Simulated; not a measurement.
# Hg6Se4Cl4, PBE: a self-consistent calculation at fixed positions

Program: an electronic-structure code (development build), plane waves with its own PAW datasets. The cell is a known structure type with other elements put in, then strained and with its atoms displaced. It was generated, and needn't be a real material.

## Input

Lengths are in Å, energies in eV and positions fractional. Keys for the starting density, mixing and convergence are left out.

```yaml
crystal:
  lattice:
    - [-4.575429, 4.509263, 4.490608]
    - [4.564397, -4.549985, 4.520299]
    - [4.525187, 4.499743, -4.531331]
  atoms:
    - { symbol: Hg, position: [0.248402, 0.570293, 0.320231] }
    - { symbol: Hg, position: [0.754116, 0.954828, 0.23842] }
    - { symbol: Hg, position: [0.317033, 0.270969, 0.576035] }
    - { symbol: Hg, position: [0.201536, 0.758545, 0.935663] }
    - { symbol: Hg, position: [0.547599, 0.280866, 0.203797] }
    - { symbol: Hg, position: [0.927433, 0.187654, 0.710711] }
    - { symbol: Se, position: [0.567247, 0.510663, 0.509243] }
    - { symbol: Se, position: [0.515148, 0.973487, 0.947677] }
    - { symbol: Se, position: [0.924144, 0.471701, 0.929677] }
    - { symbol: Se, position: [0.988297, 0.951322, 0.479157] }
    - { symbol: Cl, position: [0.98895, 0.98255, 0.998984] }
    - { symbol: Cl, position: [0.526598, 0.999033, 0.489244] }
    - { symbol: Cl, position: [0.42461, 0.483301, 0.978208] }
    - { symbol: Cl, position: [0.023274, 0.496883, 0.525834] }
kpoints:
  mp_grid: { grid: [3, 3, 3], shift: [0.5, 0.0, 0.0] }
magnetization:
  spin_polarized: false
scf:
  occupations: { method: fermi_dirac }
  lower_state_search: "off"
hamiltonian:
  pseudopotentials: { kind: paw }
  xc: pbe
basis:
  ecutwfc: 420
```

## Result

- Free energy: -109078.3094 eV per cell, -7791.3078 eV per atom (its zero depends on the PAW datasets)
- Energy extrapolated to zero smearing: -109078.3092 eV per cell
- Valence electrons: 212
- k-points at the start of the run: 14
- Spin: not polarised

Electrons near each atom are the smooth valence density's integral over a sphere (radii in Å: Hg 1.40, Se 1.40, Cl 1.28). The spheres may overlap, only waves up to 11 Å⁻¹ are summed, and the values aren't ionic charges.

| Atom | Electrons |
|---|---|
| Hg 1 | 18.41 |
| Hg 2 | 18.88 |
| Hg 3 | 18.55 |
| Hg 4 | 18.66 |
| Hg 5 | 18.67 |
| Hg 6 | 18.77 |
| Se 7 | 15.04 |
| Se 8 | 15.20 |
| Se 9 | 15.10 |
| Se 10 | 15.49 |
| Cl 11 | 6.16 |
| Cl 12 | 6.21 |
| Cl 13 | 6.19 |
| Cl 14 | 6.19 |

Long-wave Fourier components of the smooth valence density, as its integral over the cell times exp(-iG·r), in electrons:

| h k l | d, Å | Re | Im |
|---|---|---|---|
| 1 -1 0 | 6.434 | -5.27 | 16.8 |
| 1 0 -1 | 6.407 | -9.96 | -23.6 |
| 0 1 -1 | 6.400 | -3.28 | 22.5 |
| 0 1 0 | 6.391 | 2.38 | -16.0 |
| 0 0 1 | 6.363 | -6.82 | -7.14 |
| 1 0 0 | 6.342 | -1.83 | -7.29 |
| 1 -1 -1 | 4.545 | -54.5 | -0.24 |
| 1 1 -1 | 4.505 | -54.6 | 0.50 |
| 1 -1 1 | 4.504 | -50.6 | -14.3 |
| 1 -2 0 | 3.716 | 16.5 | 38.3 |
| 2 -1 -1 | 3.711 | -17.7 | 18.9 |
| 1 -2 1 | 3.707 | -16.4 | -36.0 |
| 0 2 -1 | 3.699 | -14.1 | 32.0 |
| 1 0 -2 | 3.695 | -15.6 | -34.4 |

This state isn't known to be the ground state.
